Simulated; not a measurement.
# Cr, PBE: a self-consistent calculation at fixed positions

Program: an electronic-structure code (development build), plane waves with its own PAW datasets. The system is an isolated atom, molecule or cluster in a periodic box.

## Input

Lengths are in Å, energies in eV and positions fractional. Keys for the starting density, mixing and convergence are left out.

```yaml
crystal:
  lattice:
    - [7.183976, 0.0, 0.0]
    - [0.0, 7.15458, 0.0]
    - [0.0, 0.0, 7.760865]
  atoms:
    - { symbol: Cr, position: [0.5, 0.5, 0.5], spin: 4.0 }
kpoints:
  mp_grid: { grid: [1, 1, 1], shift: [0.0, 0.0, 0.0] }
magnetization:
  spin_polarized: true
scf:
  occupations: { method: methfessel_paxton, width: 0.0557 }
hamiltonian:
  pseudopotentials: { kind: paw }
  xc: pbe
basis:
  ecutwfc: 420
```

## Result

- Free energy: -3373.7411 eV per cell, -3373.7411 eV per atom (its zero depends on the PAW datasets)
- Energy extrapolated to zero smearing: -3373.7411 eV per cell
- Valence electrons: 14
- k-points at the start of the run: 1
- Spin: collinear
- Total spin moment of the cell: about 6.0 μB

Electrons near each atom are the smooth valence density's integral over a sphere (radii in Å: Cr 1.40). The spheres may overlap, only waves up to 11 Å⁻¹ are summed, and the values aren't ionic charges. The spin moments are the program's own, from other spheres that don't overlap.

| Atom | Electrons | Spin moment, μB |
|---|---|---|
| Cr 1 | 12.76 | 5.93 |

Long-wave Fourier components of the smooth valence density, as its integral over the cell times exp(-iG·r), in electrons:

| h k l | d, Å | Re | Im |
|---|---|---|---|
| 0 0 1 | 7.761 | -13.0 | 0.00 |
| 1 0 0 | 7.184 | -12.8 | 0.00 |
| 0 1 0 | 7.155 | -12.8 | 0.00 |
| 1 0 1 | 5.272 | 12.0 | 0.00 |
| 1 0 -1 | 5.272 | 12.0 | 0.00 |
| 0 1 1 | 5.260 | 12.0 | 0.00 |
| 0 1 -1 | 5.260 | 12.0 | 0.00 |
| 1 1 0 | 5.069 | 11.9 | 0.00 |
| 1 -1 0 | 5.069 | 11.9 | 0.00 |
| 1 1 1 | 4.244 | -11.2 | 0.00 |
| 1 1 -1 | 4.244 | -11.2 | 0.00 |
| 1 -1 1 | 4.244 | -11.2 | 0.00 |
| 1 -1 -1 | 4.244 | -11.2 | 0.00 |
| 0 0 2 | 3.880 | 10.9 | 0.00 |

This state isn't known to be the ground state.
